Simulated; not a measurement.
# Na2Ge2Al2, PBE: a self-consistent calculation at fixed positions

Program: an electronic-structure code (development build), plane waves with its own PAW datasets. The cell is strained, with displaced atoms. It was generated, and needn't be a real material.

## Input

Lengths are in Å, energies in eV and positions fractional. Keys for the starting density, mixing and convergence are left out.

```yaml
crystal:
  lattice:
    - [4.192146, 0.001429, -0.029612]
    - [0.001429, 4.170622, 0.006147]
    - [-0.052817, 0.010963, 7.139648]
  atoms:
    - { symbol: Na, position: [0.239323, 0.253407, 0.633017] }
    - { symbol: Na, position: [0.701313, 0.749877, 0.395128] }
    - { symbol: Ge, position: [0.245966, 0.228287, 0.22131] }
    - { symbol: Ge, position: [0.760081, 0.726449, 0.775466] }
    - { symbol: Al, position: [0.746205, 0.283975, 0.990343] }
    - { symbol: Al, position: [0.249796, 0.778459, 0.987962] }
kpoints:
  mp_grid: { grid: [4, 4, 3], shift: [0.0, 0.5, 0.0] }
magnetization:
  spin_polarized: false
scf:
  occupations: { method: fermi_dirac }
  lower_state_search: "off"
hamiltonian:
  pseudopotentials: { kind: paw }
  xc: pbe
basis:
  ecutwfc: 420
```

## Result

- Free energy: -12638.5853 eV per cell, -2106.4309 eV per atom (its zero depends on the PAW datasets)
- Energy extrapolated to zero smearing: -12638.5700 eV per cell
- Valence electrons: 52
- k-points at the start of the run: 24
- Spin: not polarised

Electrons near each atom are the smooth valence density's integral over a sphere (radii in Å: Na 1.40, Ge 1.40, Al 1.40). The spheres may overlap, only waves up to 11 Å⁻¹ are summed, and the values aren't ionic charges.

| Atom | Electrons |
|---|---|
| Na 1 | 8.32 |
| Na 2 | 8.33 |
| Ge 3 | 13.03 |
| Ge 4 | 13.17 |
| Al 5 | 2.12 |
| Al 6 | 2.13 |

Long-wave Fourier components of the smooth valence density, as the integral over the cell of the density times exp(-iG·r), in electrons:

| h k l | d, Å | Re | Im |
|---|---|---|---|
| 0 0 1 | 7.139 | -3.25 | 1.42 |
| 1 0 0 | 4.192 | -0.76 | -0.34 |
| 0 1 0 | 4.171 | -0.35 | 0.01 |
| 1 0 -1 | 3.638 | 13.3 | -2.92 |
| 0 1 1 | 3.606 | -11.2 | -4.19 |
| 0 1 -1 | 3.596 | 11.4 | 2.04 |
| 1 0 1 | 3.592 | -10.2 | 1.24 |
| 0 0 2 | 3.570 | -17.3 | -0.38 |
| 1 1 0 | 2.958 | -31.1 | -4.86 |
| 1 -1 0 | 2.955 | 31.0 | -0.74 |
| 1 -1 -1 | 2.743 | -8.33 | -3.38 |
| 1 1 -1 | 2.740 | 8.28 | 2.31 |
| 1 0 -2 | 2.737 | 17.0 | 4.23 |
| 1 1 1 | 2.725 | 4.95 | 0.10 |

This state isn't known to be the ground state.
